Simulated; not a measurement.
# Cr6Sb6, r2SCAN: a self-consistent calculation at fixed positions

Program: an electronic-structure code (development build), plane waves with its own PAW datasets. The cell is a slab in vacuum. It was generated, and needn't be a real material.

## Input

Lengths are in Å, energies in eV and positions fractional. Keys for the starting density, mixing and convergence are left out.

```yaml
crystal:
  lattice:
    - [3.976995, 0.0, 0.0]
    - [2.069119, -3.32143, 0.0]
    - [0.0, 0.0, 34.81964483]
  atoms:
    - { symbol: Cr, position: [0.24405, 0.238165, 0.29323576] }
    - { symbol: Cr, position: [0.572621, 0.556286, 0.38197113] }
    - { symbol: Cr, position: [0.948797, 0.792118, 0.47593176] }
    - { symbol: Cr, position: [0.276838, 0.155029, 0.56834341] }
    - { symbol: Cr, position: [0.623481, 0.439449, 0.66374549] }
    - { symbol: Cr, position: [0.982054, 0.749682, 0.75588493] }
    - { symbol: Sb, position: [0.599095, 0.563416, 0.24411507] }
    - { symbol: Sb, position: [0.924185, 0.913179, 0.33809507] }
    - { symbol: Sb, position: [0.27305, 0.172326, 0.43286361] }
    - { symbol: Sb, position: [0.625264, 0.455472, 0.52481124] }
    - { symbol: Sb, position: [0.927839, 0.812112, 0.61914386] }
    - { symbol: Sb, position: [0.289018, 0.089207, 0.70871814] }
kpoints:
  mp_grid: { grid: [5, 5, 1], shift: [0.5, 0.0, 0.0] }
magnetization:
  spin_polarized: false
scf:
  occupations: { method: gaussian, width: 0.102 }
  lower_state_search: "off"
hamiltonian:
  pseudopotentials: { kind: paw }
  xc: r2scan
efield:
  axis: 3
  dipole_correction: true
basis:
  ecutwfc: 500
```

## Result

- Free energy: -59274.7192 eV per cell, -4939.5599 eV per atom (its zero depends on the PAW datasets)
- Energy extrapolated to zero smearing: -59274.6292 eV per cell
- Valence electrons: 174
- k-points at the start of the run: 13
- Spin: not polarised

Electrons near each atom are the smooth valence density's integral over a sphere (radii in Å: Cr 1.40, Sb 1.40). The spheres may overlap, only waves up to 11 Å⁻¹ are summed, and the values aren't ionic charges.

| Atom | Electrons |
|---|---|
| Cr 1 | 13.09 |
| Cr 2 | 13.11 |
| Cr 3 | 13.16 |
| Cr 4 | 13.10 |
| Cr 5 | 13.20 |
| Cr 6 | 12.80 |
| Sb 7 | 12.98 |
| Sb 8 | 13.27 |
| Sb 9 | 13.24 |
| Sb 10 | 13.23 |
| Sb 11 | 13.21 |
| Sb 12 | 13.22 |

Long-wave Fourier components of the smooth valence density, as the integral over the cell of the density times exp(-iG·r), in electrons:

| h k l | d, Å | Re | Im |
|---|---|---|---|
| 0 0 1 | 34.820 | -97.6 | -0.09 |
| 0 0 2 | 17.410 | -17.8 | -0.08 |
| 0 0 3 | 11.607 | 28.8 | -0.35 |
| 0 0 4 | 8.705 | 16.1 | 0.63 |
| 0 0 5 | 6.964 | -14.0 | 0.36 |
| 0 0 6 | 5.803 | -10.8 | -0.79 |
| 0 0 7 | 4.974 | 2.32 | -0.47 |
| 0 0 8 | 4.353 | 9.70 | 0.93 |
| 0 0 9 | 3.869 | 6.15 | -0.13 |
| 0 0 10 | 3.482 | -15.4 | 0.99 |
| 1 1 0 | 3.449 | -2.80 | -1.60 |
| 1 1 1 | 3.432 | -9.95 | -4.09 |
| 1 1 -1 | 3.432 | 12.7 | 2.99 |
| 1 1 2 | 3.383 | -2.99 | 2.66 |

This state isn't known to be the ground state. Spin polarisation was switched off, and a magnetic state may lie much lower.
